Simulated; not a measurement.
# H8Cl2N4Zn, revPBE: a self-consistent calculation at fixed positions

Program: an electronic-structure code (development build), plane waves with its own PAW datasets. The cell is strained, with displaced atoms. It was generated, and needn't be a real material.

## Input

Lengths are in Å, energies in eV and positions fractional. Keys for the starting density, mixing and convergence are left out.

```yaml
crystal:
  lattice:
    - [4.463938, 3.952486, 0.013202]
    - [4.486649, -3.978265, 0.023115]
    - [1.084857, 0.001809, -4.000178]
  atoms:
    - { symbol: H, position: [0.297403, 0.998684, 0.519366] }
    - { symbol: H, position: [0.989319, 0.676549, 0.545002] }
    - { symbol: H, position: [0.67451, 0.993121, 0.559088] }
    - { symbol: H, position: [0.981189, 0.326146, 0.465581] }
    - { symbol: Cl, position: [0.276238, 0.293592, 0.993864] }
    - { symbol: Cl, position: [0.724148, 0.705025, 0.99088] }
    - { symbol: "N", position: [0.238643, 0.837784, 0.633798] }
    - { symbol: "N", position: [0.140646, 0.770972, 0.390341] }
    - { symbol: "N", position: [0.762907, 0.129425, 0.400664] }
    - { symbol: "N", position: [0.847471, 0.267128, 0.613657] }
    - { symbol: H, position: [0.361173, 0.740185, 0.679538] }
    - { symbol: H, position: [0.283303, 0.624433, 0.333515] }
    - { symbol: H, position: [0.594336, 0.269628, 0.310517] }
    - { symbol: H, position: [0.717717, 0.376503, 0.698565] }
    - { symbol: Zn, position: [0.003852, 0.007793, 0.975905] }
kpoints:
  mp_grid: { grid: [3, 3, 5], shift: [0.0, 0.5, 0.5] }
magnetization:
  spin_polarized: false
scf:
  occupations: { method: fermi_dirac }
  lower_state_search: "off"
hamiltonian:
  pseudopotentials: { kind: paw }
  xc: revpbe
basis:
  ecutwfc: 420
```

## Result

- Free energy: -7157.9029 eV per cell, -477.1935 eV per atom (its zero depends on the PAW datasets)
- Energy extrapolated to zero smearing: -7157.9029 eV per cell
- Valence electrons: 54
- k-points at the start of the run: 23
- Spin: not polarised

Electrons near each atom are the smooth valence density's integral over a sphere (radii in Å: H 0.66, Cl 1.28, N 1.02, Zn 1.40). The spheres may overlap, only waves up to 11 Å⁻¹ are summed, and the values aren't ionic charges.

| Atom | Electrons |
|---|---|
| H 1 | 0.90 |
| H 2 | 0.78 |
| H 3 | 0.88 |
| H 4 | 1.07 |
| Cl 5 | 6.24 |
| Cl 6 | 6.24 |
| N 7 | 5.69 |
| N 8 | 5.35 |
| N 9 | 5.15 |
| N 10 | 5.48 |
| H 11 | 1.21 |
| H 12 | 0.74 |
| H 13 | 0.61 |
| H 14 | 0.98 |
| Zn 15 | 11.30 |

Long-wave Fourier components of the smooth valence density, as its integral over the cell times exp(-iG·r), in electrons:

| h k l | d, Å | Re | Im |
|---|---|---|---|
| 0 1 0 | 5.863 | 12.6 | 0.08 |
| 1 0 0 | 5.827 | 14.4 | -0.12 |
| 1 1 0 | 4.324 | 15.0 | -0.62 |
| 0 0 1 | 4.005 | 3.59 | 3.02 |
| 1 -1 0 | 3.965 | 4.19 | -0.41 |
| 0 1 1 | 3.611 | 3.13 | 0.35 |
| 1 0 1 | 3.609 | 4.07 | 0.54 |
| 1 1 1 | 3.409 | -0.72 | 0.51 |
| 0 1 -1 | 3.069 | 2.83 | -1.40 |
| 1 0 -1 | 3.059 | 2.85 | -1.84 |
| 0 2 0 | 2.932 | -6.33 | 0.54 |
| 2 0 0 | 2.913 | -7.06 | -0.31 |
| 1 -1 1 | 2.821 | 23.4 | 0.28 |
| 1 -1 -1 | 2.814 | 22.5 | 0.03 |

This state isn't known to be the ground state.
